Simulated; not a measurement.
# Au6HfCs2, PBE with spin-orbit coupling: a self-consistent calculation at fixed positions

Program: an electronic-structure code (development build), plane waves with its own PAW datasets. The cell is a known structure type with other elements put in, at an estimated volume. It was generated, and needn't be a real material.

## Input

Lengths are in Å, energies in eV and positions fractional. Keys for the starting density, mixing and convergence are left out.

```yaml
crystal:
  lattice:
    - [0.0, 4.899058, 4.899058]
    - [4.899058, 0.0, 4.899058]
    - [4.899058, 4.899058, 0.0]
  atoms:
    - { symbol: Au, position: [0.7563, 0.2437, 0.2437] }
    - { symbol: Au, position: [0.2437, 0.7563, 0.2437] }
    - { symbol: Au, position: [0.2437, 0.7563, 0.7563] }
    - { symbol: Au, position: [0.7563, 0.2437, 0.7563] }
    - { symbol: Au, position: [0.2437, 0.2437, 0.7563] }
    - { symbol: Au, position: [0.7563, 0.7563, 0.2437] }
    - { symbol: Hf, position: [0.0, 0.0, 0.0] }
    - { symbol: Cs, position: [0.25, 0.25, 0.25] }
    - { symbol: Cs, position: [0.75, 0.75, 0.75] }
kpoints:
  mp_grid: { grid: [3, 3, 3], shift: [0.0, 0.0, 0.0] }
magnetization:
  noncollinear: true
  spin_orbit: true
scf:
  occupations: { method: fermi_dirac }
hamiltonian:
  pseudopotentials: { kind: paw_fr }
  xc: pbe
basis:
  ecutwfc: 420
```

## Result

- Free energy: -106207.4580 eV per cell, -11800.8287 eV per atom (its zero depends on the PAW datasets)
- Energy extrapolated to zero smearing: -106207.4397 eV per cell
- Valence electrons: 158
- k-points at the start of the run: 4
- Spin: spinor wavefunctions, with every site's spin moment under 0.01 μB

Electrons near each atom are the smooth valence density's integral over a sphere (radii in Å: Au 1.40, Hf 1.40, Cs 1.40). The spheres may overlap, only waves up to 11 Å⁻¹ are summed, and the values aren't ionic charges.

| Atom | Electrons |
|---|---|
| Au 1 | 17.91 |
| Au 2 | 17.91 |
| Au 3 | 17.91 |
| Au 4 | 17.91 |
| Au 5 | 17.91 |
| Au 6 | 17.91 |
| Hf 7 | 25.06 |
| Cs 8 | 6.73 |
| Cs 9 | 6.73 |

Long-wave Fourier components of the smooth valence density, as its integral over the cell times exp(-iG·r), in electrons:

| h k l | d, Å | Re | Im |
|---|---|---|---|
| 0 1 0 | 5.657 | 26.8 | 0.00 |
| 1 0 0 | 5.657 | 26.8 | 0.00 |
| 0 0 1 | 5.657 | 26.8 | 0.00 |
| 1 1 1 | 5.657 | 26.8 | 0.00 |
| 0 1 1 | 4.899 | 41.8 | 0.00 |
| 1 0 1 | 4.899 | 41.8 | 0.00 |
| 1 1 0 | 4.899 | 41.8 | 0.00 |
| 1 -1 0 | 3.464 | 0.52 | 0.00 |
| 0 1 -1 | 3.464 | 0.52 | 0.00 |
| 1 0 -1 | 3.464 | 0.52 | 0.00 |
| 1 2 1 | 3.464 | 0.52 | 0.00 |
| 2 1 1 | 3.464 | 0.52 | 0.00 |
| 1 1 2 | 3.464 | 0.52 | 0.00 |
| 0 2 1 | 2.954 | 16.3 | 0.00 |

This state isn't known to be the ground state.
